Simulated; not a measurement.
# Bi4Se4, PBE: a self-consistent calculation at fixed positions

Program: an electronic-structure code (development build), plane waves with its own PAW datasets. The cell is a known structure type with other elements put in, then strained and with its atoms displaced. It was generated, and needn't be a real material.

## Input

Lengths are in Å, energies in eV and positions fractional. Keys for the starting density, mixing and convergence are left out.

```yaml
crystal:
  lattice:
    - [-4.120209, 4.106963, 3.687768]
    - [4.17382, -4.057102, 3.692064]
    - [4.166895, 4.103787, -3.630641]
  atoms:
    - { symbol: Bi, position: [0.246474, 0.250166, 0.985006] }
    - { symbol: Bi, position: [0.736701, 0.721218, 0.973243] }
    - { symbol: Bi, position: [0.704862, 0.231607, 0.482542] }
    - { symbol: Bi, position: [0.241787, 0.736455, 0.486308] }
    - { symbol: Se, position: [0.672572, 0.182067, 0.875755] }
    - { symbol: Se, position: [0.201573, 0.310677, 0.495773] }
    - { symbol: Se, position: [0.344881, 0.815069, 0.166927] }
    - { symbol: Se, position: [0.839452, 0.699512, 0.514368] }
kpoints:
  mp_grid: { grid: [3, 3, 3], shift: [0.5, 0.0, 0.0] }
magnetization:
  spin_polarized: false
scf:
  occupations: { method: fermi_dirac }
  lower_state_search: "off"
hamiltonian:
  pseudopotentials: { kind: paw }
  xc: pbe
basis:
  ecutwfc: 420
```

## Result

- Free energy: -71461.6317 eV per cell, -8932.7040 eV per atom (its zero depends on the PAW datasets)
- Energy extrapolated to zero smearing: -71461.5558 eV per cell
- Valence electrons: 124
- k-points at the start of the run: 14
- Spin: not polarised

Electrons near each atom are the smooth valence density's integral over a sphere (radii in Å: Bi 1.40, Se 1.40). The spheres may overlap, only waves up to 11 Å⁻¹ are summed, and the values aren't ionic charges.

| Atom | Electrons |
|---|---|
| Bi 1 | 12.55 |
| Bi 2 | 12.56 |
| Bi 3 | 12.73 |
| Bi 4 | 12.77 |
| Se 5 | 14.80 |
| Se 6 | 14.78 |
| Se 7 | 15.02 |
| Se 8 | 14.86 |

Long-wave Fourier components of the smooth valence density, as its integral over the cell times exp(-iG·r), in electrons:

| h k l | d, Å | Re | Im |
|---|---|---|---|
| 0 0 1 | 5.883 | -11.3 | -0.59 |
| 1 -1 0 | 5.818 | -7.83 | -2.68 |
| 0 1 0 | 5.566 | -0.03 | 0.25 |
| 1 0 0 | 5.525 | -6.22 | -1.23 |
| 1 0 -1 | 5.487 | 2.58 | 1.94 |
| 0 1 -1 | 5.451 | -3.47 | -1.85 |
| 1 -1 -1 | 4.170 | 3.52 | -4.08 |
| 1 -1 1 | 4.105 | 10.7 | 9.94 |
| 1 1 -1 | 3.689 | 11.3 | -4.39 |
| 0 1 1 | 3.358 | 26.5 | -3.87 |
| 1 0 1 | 3.332 | -32.5 | 6.45 |
| 1 -2 0 | 3.317 | -28.8 | 2.17 |
| 1 0 -2 | 3.307 | 28.0 | 4.16 |
| 2 -1 -1 | 3.299 | -28.8 | 3.38 |

This state isn't known to be the ground state.
